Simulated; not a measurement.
# LuC2Li3N, PBE: a self-consistent calculation at fixed positions

Program: an electronic-structure code (development build), plane waves with its own PAW datasets. The cell is a stack of two films. It was generated, and needn't be a real material.

## Input

Lengths are in Å, energies in eV and positions fractional. Keys for the starting density, mixing and convergence are left out.

```yaml
crystal:
  lattice:
    - [3.456033, -0.003381, 0.010786]
    - [-0.003279, 3.354134, -0.001064]
    - [0.028693, -0.00292, 9.147658]
  atoms:
    - { symbol: Lu, position: [0.370393, 0.002233, 0.203886] }
    - { symbol: C, position: [0.87844, 0.410617, 0.334137] }
    - { symbol: C, position: [0.880178, 0.374534, 0.061245] }
    - { symbol: Li, position: [0.14386, 0.576069, 0.719548] }
    - { symbol: Li, position: [0.594132, 0.090171, 0.8559] }
    - { symbol: Li, position: [0.514793, 0.146526, 0.532011] }
    - { symbol: "N", position: [0.622408, 0.674541, 0.697171] }
kpoints:
  mp_grid: { grid: [5, 5, 2], shift: [0.0, 0.0, 0.0] }
magnetization:
  spin_polarized: false
scf:
  occupations: { method: fermi_dirac }
  lower_state_search: "off"
hamiltonian:
  pseudopotentials: { kind: paw }
  xc: pbe
basis:
  ecutwfc: 420
```

## Result

- Free energy: -16226.9166 eV per cell, -2318.1309 eV per atom (its zero depends on the PAW datasets)
- Energy extrapolated to zero smearing: -16226.8372 eV per cell
- Valence electrons: 47
- k-points at the start of the run: 26
- Spin: not polarised

Electrons near each atom are the smooth valence density's integral over a sphere (radii in Å: Lu 1.40, C 1.06, Li 1.40, N 1.02). The spheres may overlap, only waves up to 11 Å⁻¹ are summed, and the values aren't ionic charges.

| Atom | Electrons |
|---|---|
| Lu 1 | 22.85 |
| C 2 | 3.28 |
| C 3 | 3.26 |
| Li 4 | 4.02 |
| Li 5 | 2.84 |
| Li 6 | 2.64 |
| N 7 | 4.63 |

Long-wave Fourier components of the smooth valence density, as its integral over the cell times exp(-iG·r), in electrons:

| h k l | d, Å | Re | Im |
|---|---|---|---|
| 0 0 1 | 9.148 | 5.24 | -17.3 |
| 0 0 2 | 4.574 | -20.7 | -13.1 |
| 1 0 0 | 3.456 | -14.0 | -7.26 |
| 0 1 0 | 3.354 | 13.4 | -1.74 |
| 1 0 1 | 3.240 | -13.4 | 3.43 |
| 1 0 -1 | 3.226 | 11.0 | -9.57 |
| 0 1 -1 | 3.150 | 10.2 | 14.8 |
| 0 1 1 | 3.148 | 0.25 | -17.7 |
| 0 0 3 | 3.049 | -9.09 | 7.31 |
| 1 0 2 | 2.766 | 2.40 | 16.4 |
| 1 0 -2 | 2.749 | 16.1 | 3.09 |
| 0 1 -2 | 2.706 | -12.7 | 2.55 |
| 0 1 2 | 2.704 | -8.33 | -11.2 |
| 1 -1 0 | 2.409 | -14.9 | -10.7 |

This state isn't known to be the ground state.
